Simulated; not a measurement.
# Cs, r2SCAN: a self-consistent calculation at fixed positions

Program: an electronic-structure code (development build), plane waves with its own PAW datasets. The system is an isolated atom, molecule or cluster in a periodic box.

## Input

Lengths are in Å, energies in eV and positions fractional. Keys for the starting density, mixing and convergence are left out.

```yaml
crystal:
  lattice:
    - [10.508407, 0.0, 0.0]
    - [0.0, 11.117162, 0.0]
    - [0.0, 0.0, 11.885529]
  atoms:
    - { symbol: Cs, position: [0.360641, 0.951024, 0.562648] }
kpoints:
  mp_grid: { grid: [1, 1, 1], shift: [0.0, 0.0, 0.0] }
magnetization:
  spin_polarized: false
scf:
  occupations: { method: gaussian, width: 0.0969 }
  lower_state_search: "off"
hamiltonian:
  pseudopotentials: { kind: paw }
  xc: r2scan
basis:
  ecutwfc: 500
```

## Result

- Free energy: -5685.1426 eV per cell, -5685.1426 eV per atom (its zero depends on the PAW datasets)
- Energy extrapolated to zero smearing: -5685.1152 eV per cell
- Valence electrons: 9
- k-points at the start of the run: 1
- Spin: not polarised

Electrons near each atom are the smooth valence density's integral over a sphere (radii in Å: Cs 1.40). The spheres may overlap, only waves up to 11 Å⁻¹ are summed, and the values aren't ionic charges.

| Atom | Electrons |
|---|---|
| Cs 1 | 6.65 |

Long-wave Fourier components of the smooth valence density, as its integral over the cell times exp(-iG·r), in electrons:

| h k l | d, Å | Re | Im |
|---|---|---|---|
| 0 0 1 | 11.886 | -7.47 | 3.10 |
| 0 1 0 | 11.117 | 7.58 | 2.41 |
| 1 0 0 | 10.508 | -5.01 | -6.00 |
| 0 1 1 | 8.119 | -7.27 | 0.63 |
| 0 1 -1 | 8.119 | -5.57 | -4.71 |
| 1 0 1 | 7.873 | 6.38 | 3.34 |
| 1 0 -1 | 7.873 | 2.14 | 6.87 |
| 1 1 0 | 7.637 | -2.68 | -6.58 |
| 1 -1 0 | 7.637 | -5.99 | -3.82 |
| 1 1 1 | 6.425 | 4.65 | 4.69 |
| 1 1 -1 | 6.425 | -0.04 | 6.60 |
| 1 -1 1 | 6.425 | 6.50 | 1.14 |
| 1 -1 -1 | 6.425 | 3.78 | 5.41 |
| 0 0 2 | 5.943 | 4.51 | -4.52 |

This state isn't known to be the ground state.
